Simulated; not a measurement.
# LuK2Cl6, PBE: a self-consistent calculation at fixed positions

Program: an electronic-structure code (development build), plane waves with its own PAW datasets. The cell is a known structure type with other elements put in, then strained and with its atoms displaced. It was generated, and needn't be a real material.

## Input

Lengths are in Å, energies in eV and positions fractional. Keys for the starting density, mixing and convergence are left out.

```yaml
crystal:
  lattice:
    - [3.572272, 6.252015, 0.062431]
    - [-3.606121, 6.271558, 0.065527]
    - [-0.002498, 0.059604, 5.871687]
  atoms:
    - { symbol: Lu, position: [0.976103, 0.033142, 0.008626] }
    - { symbol: K, position: [0.294108, 0.346887, 0.760046] }
    - { symbol: K, position: [0.622378, 0.654012, 0.28012] }
    - { symbol: Cl, position: [0.190997, 0.632268, 0.259151] }
    - { symbol: Cl, position: [0.170937, 0.180237, 0.247454] }
    - { symbol: Cl, position: [0.694582, 0.161736, 0.269789] }
    - { symbol: Cl, position: [0.794703, 0.392521, 0.717488] }
    - { symbol: Cl, position: [0.341393, 0.857754, 0.798208] }
    - { symbol: Cl, position: [0.855951, 0.815211, 0.766547] }
kpoints:
  mp_grid: { grid: [3, 3, 3], shift: [0.5, 0.0, 0.5] }
magnetization:
  spin_polarized: false
scf:
  occupations: { method: fermi_dirac }
  lower_state_search: "off"
hamiltonian:
  pseudopotentials: { kind: paw }
  xc: pbe
basis:
  ecutwfc: 420
```

## Result

- Free energy: -24300.5426 eV per cell, -2700.0603 eV per atom (its zero depends on the PAW datasets)
- Energy extrapolated to zero smearing: -24300.4058 eV per cell
- Valence electrons: 85
- k-points at the start of the run: 14
- Spin: not polarised

Electrons near each atom are the smooth valence density's integral over a sphere (radii in Å: Lu 1.40, K 1.40, Cl 1.28). The spheres may overlap, only waves up to 11 Å⁻¹ are summed, and the values aren't ionic charges.

| Atom | Electrons |
|---|---|
| Lu 1 | 22.93 |
| K 2 | 7.78 |
| K 3 | 7.80 |
| Cl 4 | 6.13 |
| Cl 5 | 6.18 |
| Cl 6 | 6.29 |
| Cl 7 | 6.15 |
| Cl 8 | 6.19 |
| Cl 9 | 6.17 |

Long-wave Fourier components of the smooth valence density, as its integral over the cell times exp(-iG·r), in electrons:

| h k l | d, Å | Re | Im |
|---|---|---|---|
| 1 1 0 | 6.261 | 20.5 | -3.60 |
| 0 1 0 | 6.242 | 16.4 | -4.21 |
| 1 0 0 | 6.213 | 19.8 | 1.51 |
| 0 0 1 | 5.871 | 21.2 | -1.47 |
| 1 1 1 | 4.327 | 17.1 | -5.98 |
| 0 1 1 | 4.300 | 21.8 | -4.32 |
| 1 0 1 | 4.287 | 21.6 | 0.59 |
| 0 1 -1 | 4.254 | 22.1 | -1.56 |
| 1 0 -1 | 4.247 | 18.2 | -1.50 |
| 1 1 -1 | 4.240 | 21.3 | 4.96 |
| 1 2 0 | 3.617 | 20.9 | -2.69 |
| 2 1 0 | 3.600 | 20.3 | 11.5 |
| 1 -1 0 | 3.589 | 21.0 | 8.29 |
| 2 2 0 | 3.130 | -0.46 | -3.28 |

This state isn't known to be the ground state.
